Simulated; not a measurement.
# In3LaAu2, PBE: a self-consistent calculation at fixed positions

Program: an electronic-structure code (development build), plane waves with its own PAW datasets. The cell is a known structure type with other elements put in, at an estimated volume. It was generated, and needn't be a real material.

## Input

Lengths are in Å, energies in eV and positions fractional. Keys for the starting density, mixing and convergence are left out.

```yaml
crystal:
  lattice:
    - [5.953331, 0.0, 0.0]
    - [-2.976665, 5.155737, 0.0]
    - [0.0, 0.0, 4.675969]
  atoms:
    - { symbol: In, position: [0.5, 0.0, 0.5] }
    - { symbol: In, position: [0.5, 0.5, 0.5] }
    - { symbol: In, position: [0.0, 0.5, 0.5] }
    - { symbol: La, position: [0.0, 0.0, 0.0] }
    - { symbol: Au, position: [0.3333, 0.6667, 0.0] }
    - { symbol: Au, position: [0.6666, 0.3333, 0.0] }
kpoints:
  mp_grid: { grid: [4, 4, 4], shift: [0.0, 0.0, 0.0] }
magnetization:
  spin_polarized: false
scf:
  occupations: { method: fermi_dirac }
  lower_state_search: "off"
hamiltonian:
  pseudopotentials: { kind: paw }
  xc: pbe
basis:
  ecutwfc: 420
```

## Result

- Free energy: -49344.9262 eV per cell, -8224.1544 eV per atom (its zero depends on the PAW datasets)
- Energy extrapolated to zero smearing: -49344.9014 eV per cell
- Valence electrons: 88
- k-points at the start of the run: 21
- Spin: not polarised

Electrons near each atom are the smooth valence density's integral over a sphere (radii in Å: In 1.40, La 1.40, Au 1.40). The spheres may overlap, only waves up to 11 Å⁻¹ are summed, and the values aren't ionic charges.

| Atom | Electrons |
|---|---|
| In 1 | 11.54 |
| In 2 | 11.54 |
| In 3 | 11.54 |
| La 4 | 8.10 |
| Au 5 | 17.86 |
| Au 6 | 17.86 |

Long-wave Fourier components of the smooth valence density, as its integral over the cell times exp(-iG·r), in electrons:

| h k l | d, Å | Re | Im |
|---|---|---|---|
| 0 1 0 | 5.156 | -19.1 | 0.00 |
| 1 0 0 | 5.156 | -19.1 | -0.01 |
| 1 -1 0 | 5.156 | -19.1 | -0.01 |
| 0 0 1 | 4.676 | 7.36 | 0.00 |
| 0 1 1 | 3.464 | 0.23 | 0.00 |
| 0 1 -1 | 3.464 | 0.23 | 0.00 |
| 1 0 1 | 3.464 | 0.22 | 0.00 |
| 1 0 -1 | 3.464 | 0.22 | 0.00 |
| 1 -1 1 | 3.464 | 0.22 | 0.00 |
| 1 -1 -1 | 3.464 | 0.22 | 0.00 |
| 1 1 0 | 2.977 | 19.6 | 0.01 |
| 1 -2 0 | 2.977 | 19.6 | 0.01 |
| 2 -1 0 | 2.977 | 19.6 | 0.01 |
| 0 2 0 | 2.578 | 12.4 | 0.00 |

This state isn't known to be the ground state.
